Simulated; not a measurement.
# Y3Ag3Re3, PBE: a self-consistent calculation at fixed positions

Program: an electronic-structure code (development build), plane waves with its own PAW datasets. The cell is a known structure type with other elements put in, then strained and with its atoms displaced. It was generated, and needn't be a real material.

## Input

Lengths are in Å, energies in eV and positions fractional. Keys for the starting density, mixing and convergence are left out.

```yaml
crystal:
  lattice:
    - [3.814604, 6.537047, -0.226107]
    - [-3.904766, 6.589102, -0.295524]
    - [0.037495, -0.16267, 4.081092]
  atoms:
    - { symbol: "Y", position: [0.614599, 0.397061, 0.498519] }
    - { symbol: "Y", position: [0.405781, 0.999483, 0.498474] }
    - { symbol: "Y", position: [0.014949, 0.591477, 0.518798] }
    - { symbol: Ag, position: [0.333508, 0.327307, 0.993714] }
    - { symbol: Ag, position: [0.682223, 0.66759, 0.989876] }
    - { symbol: Ag, position: [0.99561, 0.01075, 0.513801] }
    - { symbol: Re, position: [0.251442, 0.750042, 0.031006] }
    - { symbol: Re, position: [0.762176, 0.997013, 0.021215] }
    - { symbol: Re, position: [0.999957, 0.238219, 0.015917] }
kpoints:
  mp_grid: { grid: [3, 3, 5], shift: [0.0, 0.5, 0.0] }
magnetization:
  spin_polarized: false
scf:
  occupations: { method: fermi_dirac }
  lower_state_search: "off"
hamiltonian:
  pseudopotentials: { kind: paw }
  xc: pbe
basis:
  ecutwfc: 420
```

## Result

- Free energy: -66916.5490 eV per cell, -7435.1721 eV per atom (its zero depends on the PAW datasets)
- Energy extrapolated to zero smearing: -66916.3384 eV per cell
- Valence electrons: 135
- k-points at the start of the run: 23
- Spin: not polarised

Electrons near each atom are the smooth valence density's integral over a sphere (radii in Å: Y 1.40, Ag 1.40, Re 1.40). The spheres may overlap, only waves up to 11 Å⁻¹ are summed, and the values aren't ionic charges.

| Atom | Electrons |
|---|---|
| Y 1 | 8.79 |
| Y 2 | 8.78 |
| Y 3 | 8.78 |
| Ag 4 | 18.16 |
| Ag 5 | 18.16 |
| Ag 6 | 18.38 |
| Re 7 | 13.21 |
| Re 8 | 13.26 |
| Re 9 | 13.29 |

Long-wave Fourier components of the smooth valence density, as its integral over the cell times exp(-iG·r), in electrons:

| h k l | d, Å | Re | Im |
|---|---|---|---|
| 0 1 0 | 6.686 | 8.93 | -1.67 |
| 1 0 0 | 6.613 | 10.2 | 1.29 |
| 1 1 0 | 6.547 | 7.18 | -0.28 |
| 0 0 1 | 4.071 | 25.8 | -1.02 |
| 1 -1 0 | 3.859 | 25.0 | 6.64 |
| 1 2 0 | 3.820 | 24.9 | 3.13 |
| 2 1 0 | 3.779 | 26.8 | -6.04 |
| 1 1 -1 | 3.587 | -15.4 | 3.34 |
| 0 1 -1 | 3.566 | -13.6 | 2.64 |
| 1 0 -1 | 3.506 | -12.0 | -0.11 |
| 1 0 1 | 3.428 | -13.7 | 0.60 |
| 0 1 1 | 3.394 | -12.9 | -0.30 |
| 0 2 0 | 3.343 | -0.37 | -2.97 |
| 1 1 1 | 3.340 | -14.9 | -1.03 |

This state isn't known to be the ground state.
